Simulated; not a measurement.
# Y3P9, PBE +U: a self-consistent calculation at fixed positions

Program: an electronic-structure code (development build), plane waves with its own PAW datasets. The cell is a known structure type with other elements put in, then strained and with its atoms displaced. It was generated, and needn't be a real material.

## Input

Lengths are in Å, energies in eV and positions fractional. Keys for the starting density, mixing and convergence are left out.

```yaml
crystal:
  lattice:
    - [6.077628, -0.008405, 0.006877]
    - [-0.008405, 6.035777, -0.006853]
    - [0.006877, -0.006853, 6.070079]
  atoms:
    - { symbol: "Y", position: [0.500283, 0.481093, 0.003779] }
    - { symbol: "Y", position: [0.991419, 0.49762, 0.497279] }
    - { symbol: "Y", position: [0.513272, 0.005948, 0.482434] }
    - { symbol: P, position: [0.50682, 0.49573, 0.499298] }
    - { symbol: P, position: [0.253241, 0.257712, 0.252433] }
    - { symbol: P, position: [0.756513, 0.25587, 0.271114] }
    - { symbol: P, position: [0.749486, 0.75261, 0.234607] }
    - { symbol: P, position: [0.243717, 0.759888, 0.262213] }
    - { symbol: P, position: [0.258829, 0.749276, 0.739912] }
    - { symbol: P, position: [0.745073, 0.744935, 0.756766] }
    - { symbol: P, position: [0.736133, 0.250842, 0.752413] }
    - { symbol: P, position: [0.240793, 0.266303, 0.742597] }
kpoints:
  mp_grid: { grid: [3, 3, 3], shift: [0.5, 0.0, 0.0] }
magnetization:
  spin_polarized: false
scf:
  occupations: { method: fermi_dirac, width: 0.0395 }
  lower_state_search: "off"
hamiltonian:
  pseudopotentials: { kind: paw }
  xc: pbe
  hubbard:
    projectors: all-electron-ortho-atomic
    sites: [{ species: P, l: p, u_eff: 5.33 }]
basis:
  ecutwfc: 420
```

## Result

- Free energy: -18309.1314 eV per cell, -1525.7609 eV per atom (its zero depends on the PAW datasets)
- Energy extrapolated to zero smearing: -18309.1240 eV per cell
- Valence electrons: 78
- k-points at the start of the run: 14
- Spin: not polarised

Electrons near each atom are the smooth valence density's integral over a sphere (radii in Å: Y 1.40, P 1.39). The spheres may overlap, only waves up to 11 Å⁻¹ are summed, and the values aren't ionic charges.

| Atom | Electrons |
|---|---|
| Y 1 | 9.42 |
| Y 2 | 9.47 |
| Y 3 | 9.44 |
| P 4 | 4.73 |
| P 5 | 4.56 |
| P 6 | 4.68 |
| P 7 | 4.48 |
| P 8 | 4.42 |
| P 9 | 4.39 |
| P 10 | 4.44 |
| P 11 | 4.56 |
| P 12 | 4.48 |

Eigenvalues of the Hubbard occupation matrices (for one spin):

- P 4 3p: 0.53 0.53 0.55
- P 5 3p: 0.38 0.63 0.69
- P 6 3p: 0.38 0.63 0.69
- P 7 3p: 0.42 0.62 0.68
- P 8 3p: 0.40 0.61 0.68
- P 9 3p: 0.40 0.61 0.66
- P 10 3p: 0.41 0.63 0.65
- P 11 3p: 0.39 0.63 0.69
- P 12 3p: 0.38 0.61 0.70

Long-wave Fourier components of the smooth valence density, as its integral over the cell times exp(-iG·r), in electrons:

| h k l | d, Å | Re | Im |
|---|---|---|---|
| 1 0 0 | 6.078 | -13.0 | 1.45 |
| 0 0 1 | 6.070 | -13.4 | -1.36 |
| 0 1 0 | 6.036 | -13.3 | -1.66 |
| 1 0 1 | 4.300 | -4.73 | -0.10 |
| 1 0 -1 | 4.290 | -4.81 | -0.83 |
| 1 -1 0 | 4.289 | -4.76 | -0.84 |
| 0 1 -1 | 4.285 | -4.38 | 1.06 |
| 1 1 0 | 4.277 | -4.66 | 1.19 |
| 0 1 1 | 4.275 | -4.51 | -0.76 |
| 1 -1 1 | 3.508 | 16.7 | -0.07 |
| 1 -1 -1 | 3.497 | 17.4 | -1.34 |
| 1 1 -1 | 3.496 | 15.4 | -0.16 |
| 1 1 1 | 3.496 | 15.4 | 1.21 |
| 2 0 0 | 3.039 | 3.34 | -0.89 |

This state isn't known to be the ground state.
